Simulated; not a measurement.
# Er4Ag4Sn4, PBE: a self-consistent calculation at fixed positions

Program: an electronic-structure code (development build), plane waves with its own PAW datasets. The cell is a known structure type with other elements put in, at an estimated volume. It was generated, and needn't be a real material.

## Input

Lengths are in Å, energies in eV and positions fractional. Keys for the starting density, mixing and convergence are left out.

```yaml
crystal:
  lattice:
    - [0.0, 8.00260684, 0.0]
    - [-2.31015363, 4.00130342, 7.2360434]
    - [2.31015363, 4.00130342, 7.2360434]
  atoms:
    - { symbol: Er, position: [0.0, 0.0, 0.0], spin: 3.0 }
    - { symbol: Er, position: [0.5, 0.5, 0.5], spin: -3.0 }
    - { symbol: Er, position: [0.25, 0.75, 0.75], spin: 3.0 }
    - { symbol: Er, position: [0.75, 0.25, 0.25], spin: -3.0 }
    - { symbol: Ag, position: [0.488, 0.8454, 0.8453] }
    - { symbol: Ag, position: [0.988, 0.3454, 0.3453] }
    - { symbol: Ag, position: [0.0713, 0.5954, 0.5953] }
    - { symbol: Ag, position: [0.5713, 0.0954, 0.0953] }
    - { symbol: Sn, position: [0.19325, 0.14015, 0.14005] }
    - { symbol: Sn, position: [0.69325, 0.64015, 0.64005] }
    - { symbol: Sn, position: [0.27655, 0.39015, 0.39005] }
    - { symbol: Sn, position: [0.77655, 0.89015, 0.89005] }
kpoints:
  mp_grid: { grid: [3, 4, 4], shift: [0.5, 0.5, 0.5] }
magnetization:
  spin_polarized: true
scf:
  occupations: { method: methfessel_paxton, width: 0.0203 }
hamiltonian:
  pseudopotentials: { kind: paw }
  xc: pbe
basis:
  ecutwfc: 420
```

## Result

- Free energy: -102813.9460 eV per cell, -8567.8288 eV per atom (its zero depends on the PAW datasets)
- Energy extrapolated to zero smearing: -102813.9465 eV per cell
- Valence electrons: 220
- k-points at the start of the run: 24
- Spin: collinear

Electrons near each atom are the smooth valence density's integral over a sphere (radii in Å: Er 1.40, Ag 1.40, Sn 1.40). The spheres may overlap, only waves up to 11 Å⁻¹ are summed, and the values aren't ionic charges. The spin moments are the program's own, from other spheres that don't overlap.

| Atom | Electrons | Spin moment, μB |
|---|---|---|
| Er 1 | 19.94 | 2.60 |
| Er 2 | 19.94 | -2.60 |
| Er 3 | 19.94 | 2.59 |
| Er 4 | 19.94 | -2.59 |
| Ag 5 | 18.26 | 0.00 |
| Ag 6 | 18.26 | 0.00 |
| Ag 7 | 18.26 | 0.00 |
| Ag 8 | 18.26 | 0.00 |
| Sn 9 | 12.46 | 0.00 |
| Sn 10 | 12.46 | 0.00 |
| Sn 11 | 12.46 | 0.00 |
| Sn 12 | 12.46 | 0.00 |

Long-wave Fourier components of the smooth valence density, as its integral over the cell times exp(-iG·r), in electrons:

| h k l | d, Å | Re | Im |
|---|---|---|---|
| 1 0 1 | 4.001 | 17.5 | -0.01 |
| 1 1 0 | 4.001 | 17.5 | 0.02 |
| 2 1 1 | 4.001 | 17.5 | 0.00 |
| 0 2 2 | 3.618 | -12.4 | -24.5 |
| 1 0 -1 | 3.502 | -13.5 | 23.7 |
| 1 1 2 | 3.502 | 13.5 | 23.7 |
| 1 2 1 | 3.502 | 13.5 | 23.7 |
| 1 -1 0 | 3.502 | -13.5 | 23.7 |
| 2 0 0 | 3.502 | 13.5 | -23.7 |
| 2 2 2 | 3.502 | -13.5 | -23.7 |
| 1 2 3 | 2.684 | 84.1 | 10.2 |
| 1 3 2 | 2.684 | 84.1 | 10.1 |
| 1 -2 -1 | 2.684 | 84.1 | -10.1 |
| 1 -1 -2 | 2.684 | 84.1 | -10.1 |

This state isn't known to be the ground state. An open f shell has many self-consistent states, and a run often ends in a higher one.
